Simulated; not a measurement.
# Cl5BrCs2NaTb, r2SCAN: a self-consistent calculation at fixed positions

Program: an electronic-structure code (development build), plane waves with its own PAW datasets. The cell is a crystal's, with a point defect. It was generated, and needn't be a real material.

## Input

Lengths are in Å, energies in eV and positions fractional. Keys for the starting density, mixing and convergence are left out.

```yaml
crystal:
  lattice:
    - [-0.081564, 5.621533, 5.576349]
    - [5.452114, 0.011839, 5.482946]
    - [5.475813, 5.55183, -0.011861]
  atoms:
    - { symbol: Cl, position: [0.680357, 0.246952, 0.255357] }
    - { symbol: Cl, position: [0.239372, 0.796347, 0.250152] }
    - { symbol: Cl, position: [0.314504, 0.718519, 0.793336] }
    - { symbol: Cl, position: [0.736046, 0.246818, 0.80388] }
    - { symbol: Br, position: [0.290129, 0.25288, 0.717374] }
    - { symbol: Cl, position: [0.780749, 0.748136, 0.214702] }
    - { symbol: Cs, position: [0.238254, 0.229257, 0.280464] }
    - { symbol: Cs, position: [0.70447, 0.839212, 0.70146] }
    - { symbol: Na, position: [0.548927, 0.488051, 0.43077] }
    - { symbol: Tb, position: [0.996088, 0.993956, 0.036109] }
kpoints:
  mp_grid: { grid: [3, 3, 3], shift: [0.0, 0.5, 0.5] }
magnetization:
  spin_polarized: false
scf:
  occupations: { method: fermi_dirac }
  lower_state_search: standard
hamiltonian:
  pseudopotentials: { kind: paw }
  xc: r2scan
total_charge: 2
basis:
  ecutwfc: 500
```

## Result

- Free energy: -31047.3227 eV per cell, -3104.7323 eV per atom (its zero depends on the PAW datasets)
- Energy extrapolated to zero smearing: -31047.0924 eV per cell
- Valence electrons: 86
- k-points at the start of the run: 14
- Spin: not polarised

Electrons near each atom are the smooth valence density's integral over a sphere (radii in Å: Cl 1.28, Br 1.40, Cs 1.40, Na 1.40, Tb 1.40). The spheres may overlap, only waves up to 11 Å⁻¹ are summed, and the values aren't ionic charges.

| Atom | Electrons |
|---|---|
| Cl 1 | 6.17 |
| Cl 2 | 6.15 |
| Cl 3 | 6.01 |
| Cl 4 | 6.04 |
| Br 5 | 5.90 |
| Cl 6 | 6.14 |
| Cs 7 | 6.64 |
| Cs 8 | 6.65 |
| Na 9 | 8.31 |
| Tb 10 | 16.55 |

Long-wave Fourier components of the smooth valence density, as its integral over the cell times exp(-iG·r), in electrons:

| h k l | d, Å | Re | Im |
|---|---|---|---|
| 1 0 0 | 6.491 | 1.77 | 2.90 |
| 0 0 1 | 6.384 | 8.82 | -8.18 |
| 1 1 1 | 6.365 | 13.0 | -4.15 |
| 0 1 0 | 6.347 | 13.2 | -0.96 |
| 1 0 1 | 5.580 | 21.4 | -5.26 |
| 1 1 0 | 5.534 | 22.4 | 2.82 |
| 0 1 1 | 5.504 | 20.3 | 2.26 |
| 2 1 1 | 3.958 | 17.7 | 2.63 |
| 1 0 -1 | 3.940 | 19.5 | 4.06 |
| 1 -1 0 | 3.939 | 19.2 | -2.92 |
| 0 1 -1 | 3.901 | 18.5 | 2.97 |
| 1 1 2 | 3.899 | 19.4 | 6.60 |
| 1 2 1 | 3.866 | 19.8 | -5.18 |
| 2 0 1 | 3.387 | 0.18 | 2.05 |

This state isn't known to be the ground state.
